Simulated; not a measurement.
# PtCoF6, PBE: a self-consistent calculation at fixed positions

Program: an electronic-structure code (development build), plane waves with its own PAW datasets. The cell is strained, with displaced atoms. It was generated, and needn't be a real material.

## Input

Lengths are in Å, energies in eV and positions fractional. Keys for the starting density, mixing and convergence are left out.

```yaml
crystal:
  lattice:
    - [5.104031, 0.008958, -0.015324]
    - [-2.544258, 4.400395, 0.021625]
    - [-0.01928, -2.921736, 4.695169]
  atoms:
    - { symbol: Pt, position: [0.005688, 0.971333, 0.985661] }
    - { symbol: Co, position: [0.501695, 0.992013, 0.462434] }
    - { symbol: F, position: [0.226164, 0.872041, 0.768931] }
    - { symbol: F, position: [0.862103, 0.100868, 0.74561] }
    - { symbol: F, position: [0.668587, 0.535449, 0.758046] }
    - { symbol: F, position: [0.752326, 0.12297, 0.256766] }
    - { symbol: F, position: [0.103337, 0.848774, 0.253586] }
    - { symbol: F, position: [0.356123, 0.486859, 0.213452] }
kpoints:
  mp_grid: { grid: [4, 5, 4], shift: [0.5, 0.0, 0.0] }
magnetization:
  spin_polarized: false
scf:
  occupations: { method: fermi_dirac }
  lower_state_search: "off"
hamiltonian:
  pseudopotentials: { kind: paw }
  xc: pbe
basis:
  ecutwfc: 420
```

## Result

- Free energy: -22491.9214 eV per cell, -2811.4902 eV per atom (its zero depends on the PAW datasets)
- Energy extrapolated to zero smearing: -22491.8223 eV per cell
- Valence electrons: 77
- k-points at the start of the run: 40
- Spin: not polarised

Electrons near each atom are the smooth valence density's integral over a sphere (radii in Å: Pt 1.40, Co 1.39, F 0.96). The spheres may overlap, only waves up to 11 Å⁻¹ are summed, and the values aren't ionic charges.

| Atom | Electrons |
|---|---|
| Pt 1 | 18.08 |
| Co 2 | 16.78 |
| F 3 | 6.86 |
| F 4 | 6.69 |
| F 5 | 6.85 |
| F 6 | 6.72 |
| F 7 | 6.69 |
| F 8 | 6.72 |

Long-wave Fourier components of the smooth valence density, as the integral over the cell of the density times exp(-iG·r), in electrons:

| h k l | d, Å | Re | Im |
|---|---|---|---|
| 0 0 1 | 4.704 | 1.78 | -2.07 |
| 1 -1 0 | 4.219 | -0.46 | -2.40 |
| 1 0 0 | 4.218 | 2.29 | 1.28 |
| 0 1 -1 | 4.197 | -0.33 | 3.22 |
| 1 0 -1 | 3.751 | 30.5 | -7.33 |
| 0 1 0 | 3.747 | 30.7 | 5.15 |
| 1 -1 1 | 3.725 | 32.2 | 1.92 |
| 1 -1 -1 | 2.766 | 16.4 | -7.46 |
| 1 0 1 | 2.756 | 15.1 | 2.15 |
| 0 1 -2 | 2.745 | 17.1 | -9.64 |
| 2 -1 0 | 2.552 | 7.95 | -4.62 |
| 1 1 -1 | 2.549 | 5.71 | -0.93 |
| 1 -2 1 | 2.541 | 6.44 | -0.99 |
| 0 1 1 | 2.383 | -5.14 | 0.53 |

This state isn't known to be the ground state. Spin polarisation was switched off, and a magnetic state may lie much lower.
